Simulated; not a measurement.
# Li2MnO2, a composed functional: a self-consistent calculation at fixed positions

Program: an electronic-structure code (development build), plane waves with its own PAW datasets. The cell matches entry 1513959 of the Crystallography Open Database, at 1.010 times its volume per atom.

## Input

Lengths are in Å, energies in eV and positions fractional. Keys for the starting density, mixing and convergence are left out.

```yaml
crystal:
  lattice:
    - [3.20575277, 0.0, 0.0]
    - [-1.60287638, 2.77626217, 0.0]
    - [0.0, 0.0, 5.32084724]
  atoms:
    - { symbol: Li, position: [0.6667, 0.3333, 0.391] }
    - { symbol: Li, position: [0.3333, 0.6667, 0.609] }
    - { symbol: Mn, position: [0.0, 0.0, 0.0], spin: 4.5 }
    - { symbol: O, position: [0.3333, 0.6667, 0.249] }
    - { symbol: O, position: [0.6667, 0.3333, 0.751] }
kpoints:
  mp_grid: { grid: [4, 4, 2], shift: [0, 0, 0] }
magnetization:
  spin_polarized: true
scf:
  occupations: { method: fermi_dirac }
hamiltonian:
  pseudopotentials: { kind: paw }
  xc:
    exchange: pbe
    correlation: pbe
    exx: { coeff: 0.318, omega: 0.276 }
basis:
  ecutwfc: 420
```

## Result

The hybrid ran on the mesh above. Its free energy and density were then corrected to a 6×6×4 mesh, by adding the change that a PBE run showed between the two meshes.

- Free energy: -5446.2153 eV per cell, -1089.2431 eV per atom (its zero depends on the PAW datasets)
- Valence electrons: 33
- k-points at the start of the run: 14
- Spin: collinear
- Total spin moment of the cell: about 5.0 μB

Electrons near each atom are the smooth valence density's integral over a sphere (radii in Å: Li 1.40, Mn 1.40, O 0.95). The spheres may overlap, only waves up to 11 Å⁻¹ are summed, and the values aren't ionic charges. The spin moments are the program's own, from other spheres that don't overlap.

| Atom | Electrons | Spin moment, μB |
|---|---|---|
| Li 1 | 3.87 | 0.00 |
| Li 2 | 3.87 | 0.00 |
| Mn 3 | 14.00 | 4.36 |
| O 4 | 5.73 | 0.10 |
| O 5 | 5.73 | 0.10 |

Long-wave Fourier components of the smooth valence density, as its integral over the cell times exp(-iG·r), in electrons:

| h k l | d, Å | Re | Im |
|---|---|---|---|
| 0 0 1 | 5.321 | 9.26 | 0.00 |
| 1 -1 0 | 2.776 | 3.69 | 0.00 |
| 0 1 0 | 2.776 | 3.70 | 0.00 |
| 1 0 0 | 2.776 | 3.70 | 0.00 |
| 0 0 2 | 2.660 | 1.87 | 0.00 |
| 1 -1 1 | 2.461 | 15.4 | 0.00 |
| 1 -1 -1 | 2.461 | 5.53 | 0.00 |
| 0 1 1 | 2.461 | 15.4 | 0.00 |
| 0 1 -1 | 2.461 | 5.53 | 0.00 |
| 1 0 1 | 2.461 | 5.53 | 0.00 |
| 1 0 -1 | 2.461 | 15.4 | 0.00 |
| 1 -1 2 | 1.921 | 12.4 | 0.00 |
| 1 -1 -2 | 1.921 | 7.33 | 0.00 |
| 0 1 2 | 1.921 | 12.4 | 0.00 |

This state isn't known to be the ground state.
